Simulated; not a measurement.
# WRb2Br6, r2SCAN +U: a self-consistent calculation at fixed positions

Program: an electronic-structure code (development build), plane waves with its own PAW datasets. The cell is a known structure type with other elements put in, at an estimated volume. It was generated, and needn't be a real material.

## Input

Lengths are in Å, energies in eV and positions fractional. Keys for the starting density, mixing and convergence are left out.

```yaml
crystal:
  lattice:
    - [0.0, 5.39536604, 5.39536604]
    - [5.39536604, 0.0, 5.39536604]
    - [5.39536604, 5.39536604, 0.0]
  atoms:
    - { symbol: W, position: [0.0, 0.0, 0.0], spin: 2.0 }
    - { symbol: Rb, position: [0.25, 0.25, 0.25] }
    - { symbol: Rb, position: [0.75, 0.75, 0.75] }
    - { symbol: Br, position: [0.770105303, 0.229894697, 0.229894697] }
    - { symbol: Br, position: [0.229894697, 0.770105303, 0.770105303] }
    - { symbol: Br, position: [0.229894697, 0.770105303, 0.229894697] }
    - { symbol: Br, position: [0.770105303, 0.229894697, 0.770105303] }
    - { symbol: Br, position: [0.229894697, 0.229894697, 0.770105303] }
    - { symbol: Br, position: [0.770105303, 0.770105303, 0.229894697] }
kpoints:
  mp_grid: { grid: [3, 3, 3], shift: [0.0, 0.0, 0.0] }
magnetization:
  spin_polarized: true
scf:
  occupations: { method: gaussian, width: 0.0699 }
hamiltonian:
  pseudopotentials: { kind: paw }
  xc: r2scan
  hubbard:
    projectors: all-electron-ortho-atomic
    sites: [{ species: W, l: d, u_eff: 1.76 }]
basis:
  ecutwfc: 500
```

## Result

- Free energy: -33720.1661 eV per cell, -3746.6851 eV per atom (its zero depends on the PAW datasets)
- Energy extrapolated to zero smearing: -33720.1661 eV per cell
- Valence electrons: 74
- k-points at the start of the run: 14 (the crystal's symmetry wasn't imposed)
- Spin: collinear
- Total spin moment of the cell: about 2.0 μB

Electrons near each atom are the smooth valence density's integral over a sphere (radii in Å: W 1.40, Rb 1.40, Br 1.40). The spheres may overlap, only waves up to 11 Å⁻¹ are summed, and the values aren't ionic charges. The spin moments are the program's own, from other spheres that don't overlap.

| Atom | Electrons | Spin moment, μB |
|---|---|---|
| W 1 | 12.38 | 1.28 |
| Rb 2 | 7.43 | 0.01 |
| Rb 3 | 7.43 | 0.01 |
| Br 4 | 6.19 | 0.01 |
| Br 5 | 6.19 | 0.01 |
| Br 6 | 6.19 | 0.01 |
| Br 7 | 6.19 | 0.01 |
| Br 8 | 6.19 | 0.01 |
| Br 9 | 6.19 | 0.01 |

Eigenvalues of the Hubbard occupation matrices (spin up; spin down):

- W 1 5d: 0.28 0.45 0.45 0.98 0.98; 0.17 0.17 0.21 0.41 0.41

Long-wave Fourier components of the smooth valence density, as its integral over the cell times exp(-iG·r), in electrons:

| h k l | d, Å | Re | Im |
|---|---|---|---|
| 0 0 1 | 6.230 | 16.0 | 0.00 |
| 0 1 0 | 6.230 | 16.0 | 0.00 |
| 1 0 0 | 6.230 | 16.0 | 0.00 |
| 1 1 1 | 6.230 | 16.0 | 0.00 |
| 0 1 1 | 5.395 | 8.72 | 0.00 |
| 1 0 1 | 5.395 | 8.72 | 0.00 |
| 1 1 0 | 5.395 | 8.72 | 0.00 |
| 0 1 -1 | 3.815 | 12.0 | 0.00 |
| 1 0 -1 | 3.815 | 11.9 | 0.00 |
| 1 1 2 | 3.815 | 11.9 | 0.00 |
| 1 -1 0 | 3.815 | 12.0 | 0.00 |
| 1 2 1 | 3.815 | 12.0 | 0.00 |
| 2 1 1 | 3.815 | 11.9 | 0.00 |
| 0 1 2 | 3.253 | 7.01 | 0.00 |

This state isn't known to be the ground state.
